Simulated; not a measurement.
# Ru2Cr4O8, a composed functional: a self-consistent calculation at fixed positions

Program: an electronic-structure code (development build), plane waves with its own PAW datasets. The cell is a known structure type with other elements put in, at an estimated volume. It was generated, and needn't be a real material.

## Input

Lengths are in Å, energies in eV and positions fractional. Keys for the starting density, mixing and convergence are left out.

```yaml
crystal:
  lattice:
    - [0.0, 4.229571, 4.229571]
    - [4.229571, 0.0, 4.229571]
    - [4.229571, 4.229571, 0.0]
  atoms:
    - { symbol: Ru, position: [0.125, 0.125, 0.125] }
    - { symbol: Ru, position: [0.875, 0.875, 0.875] }
    - { symbol: Cr, position: [0.5, 0.5, 0.5] }
    - { symbol: Cr, position: [0.0, 0.5, 0.5] }
    - { symbol: Cr, position: [0.5, 0.5, 0.0] }
    - { symbol: Cr, position: [0.5, 0.0, 0.5] }
    - { symbol: O, position: [0.261, 0.261, 0.261] }
    - { symbol: O, position: [0.283, 0.739, 0.739] }
    - { symbol: O, position: [0.261, 0.261, 0.717] }
    - { symbol: O, position: [0.739, 0.283, 0.739] }
    - { symbol: O, position: [0.717, 0.261, 0.261] }
    - { symbol: O, position: [0.739, 0.739, 0.739] }
    - { symbol: O, position: [0.261, 0.717, 0.261] }
    - { symbol: O, position: [0.739, 0.739, 0.283] }
kpoints:
  mp_grid: { grid: [4, 4, 4], shift: [0.0, 0.0, 0.0] }
magnetization:
  spin_polarized: false
scf:
  occupations: { method: fermi_dirac }
  lower_state_search: "off"
hamiltonian:
  pseudopotentials: { kind: paw }
  xc: { exchange: r2scan, correlation: pbe }
basis:
  ecutwfc: 500
```

## Result

- Free energy: -29853.0368 eV per cell, -2132.3598 eV per atom (its zero depends on the PAW datasets)
- Energy extrapolated to zero smearing: -29852.7218 eV per cell
- Valence electrons: 136
- k-points at the start of the run: 8
- Spin: not polarised

Electrons near each atom are the smooth valence density's integral over a sphere (radii in Å: Ru 1.40, Cr 1.40, O 0.95). The spheres may overlap, only waves up to 11 Å⁻¹ are summed, and the values aren't ionic charges.

| Atom | Electrons |
|---|---|
| Ru 1 | 15.32 |
| Ru 2 | 15.32 |
| Cr 3 | 13.89 |
| Cr 4 | 13.89 |
| Cr 5 | 13.89 |
| Cr 6 | 13.89 |
| O 7 | 5.77 |
| O 8 | 5.77 |
| O 9 | 5.77 |
| O 10 | 5.77 |
| O 11 | 5.77 |
| O 12 | 5.77 |
| O 13 | 5.77 |
| O 14 | 5.77 |

Long-wave Fourier components of the smooth valence density, as its integral over the cell times exp(-iG·r), in electrons:

| h k l | d, Å | Re | Im |
|---|---|---|---|
| 0 0 1 | 4.884 | -9.61 | 0.00 |
| 0 1 0 | 4.884 | -9.61 | 0.00 |
| 1 0 0 | 4.884 | -9.61 | 0.00 |
| 1 1 1 | 4.884 | 9.61 | 0.00 |
| 1 2 1 | 2.991 | -19.8 | 0.00 |
| 2 1 1 | 2.991 | -19.8 | 0.00 |
| 0 1 -1 | 2.991 | 19.8 | 0.00 |
| 1 0 -1 | 2.991 | 19.8 | 0.00 |
| 1 1 2 | 2.991 | -19.8 | 0.00 |
| 1 -1 0 | 2.991 | 19.8 | 0.00 |
| 0 1 2 | 2.550 | -27.1 | 0.00 |
| 0 2 1 | 2.550 | -27.1 | 0.00 |
| 1 0 2 | 2.550 | -27.1 | 0.00 |
| 1 1 -1 | 2.550 | 27.1 | 0.00 |

This state isn't known to be the ground state.
